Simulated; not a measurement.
# Cu4Sn5Sm2, r2SCAN: a self-consistent calculation at fixed positions

Program: an electronic-structure code (development build), plane waves with its own PAW datasets. The cell is strained, with displaced atoms. It was generated, and needn't be a real material.

## Input

Lengths are in Å, energies in eV and positions fractional. Keys for the starting density, mixing and convergence are left out.

```yaml
crystal:
  lattice:
    - [0.004306, 4.585938, 0.010725]
    - [4.557866, 0.004306, -0.076121]
    - [2.496453, 2.264779, -12.863159]
  atoms:
    - { symbol: Cu, position: [0.439384, 0.437642, 0.114971] }
    - { symbol: Sn, position: [0.147447, 0.146604, 0.703284] }
    - { symbol: Cu, position: [0.536644, 0.541527, 0.919629] }
    - { symbol: Sm, position: [0.69545, 0.682333, 0.633059] }
    - { symbol: Sm, position: [0.991679, 0.997329, 0.99791] }
    - { symbol: Sn, position: [0.288566, 0.776427, 0.42192] }
    - { symbol: Sn, position: [0.786796, 0.313719, 0.423916] }
    - { symbol: Sn, position: [0.419125, 0.909823, 0.196478] }
    - { symbol: Sn, position: [0.883898, 0.38872, 0.200165] }
    - { symbol: Cu, position: [0.085793, 0.605732, 0.806874] }
    - { symbol: Cu, position: [0.59296, 0.083987, 0.809299] }
kpoints:
  mp_grid: { grid: [4, 4, 2], shift: [0.0, 0.0, 0.5] }
magnetization:
  spin_polarized: false
scf:
  occupations: { method: fermi_dirac }
  lower_state_search: standard
hamiltonian:
  pseudopotentials: { kind: paw }
  xc: r2scan
basis:
  ecutwfc: 500
```

## Result

- Free energy: -73226.0399 eV per cell, -6656.9127 eV per atom (its zero depends on the PAW datasets)
- Energy extrapolated to zero smearing: -73225.8526 eV per cell
- Valence electrons: 178
- k-points at the start of the run: 16
- Spin: not polarised

Electrons near each atom are the smooth valence density's integral over a sphere (radii in Å: Cu 1.40, Sn 1.40, Sm 1.40). The spheres may overlap, only waves up to 11 Å⁻¹ are summed, and the values aren't ionic charges.

| Atom | Electrons |
|---|---|
| Cu 1 | 18.77 |
| Sn 2 | 12.41 |
| Cu 3 | 18.35 |
| Sm 4 | 13.63 |
| Sm 5 | 13.55 |
| Sn 6 | 12.16 |
| Sn 7 | 12.15 |
| Sn 8 | 12.36 |
| Sn 9 | 12.33 |
| Cu 10 | 18.43 |
| Cu 11 | 18.42 |

Long-wave Fourier components of the smooth valence density, as the integral over the cell of the density times exp(-iG·r), in electrons:

| h k l | d, Å | Re | Im |
|---|---|---|---|
| 0 0 1 | 12.825 | 29.6 | 18.0 |
| 0 0 2 | 6.412 | -18.4 | 6.63 |
| 1 0 0 | 4.518 | -18.8 | 3.19 |
| 0 1 1 | 4.512 | -18.0 | 0.99 |
| 1 0 1 | 4.511 | -18.8 | 2.75 |
| 0 1 0 | 4.460 | -18.6 | 1.63 |
| 0 0 3 | 4.275 | -28.8 | -20.8 |
| 0 1 2 | 4.078 | -12.8 | 8.52 |
| 1 0 -1 | 4.049 | -9.65 | -11.8 |
| 1 0 2 | 4.033 | -6.98 | 8.82 |
| 0 1 -1 | 3.966 | -1.71 | -11.6 |
| 0 1 3 | 3.465 | -0.05 | -1.88 |
| 1 0 -2 | 3.427 | -0.85 | 2.48 |
| 1 0 3 | 3.411 | 0.00 | -5.45 |

This state isn't known to be the ground state. Spin polarisation was switched off, and a magnetic state may lie much lower.
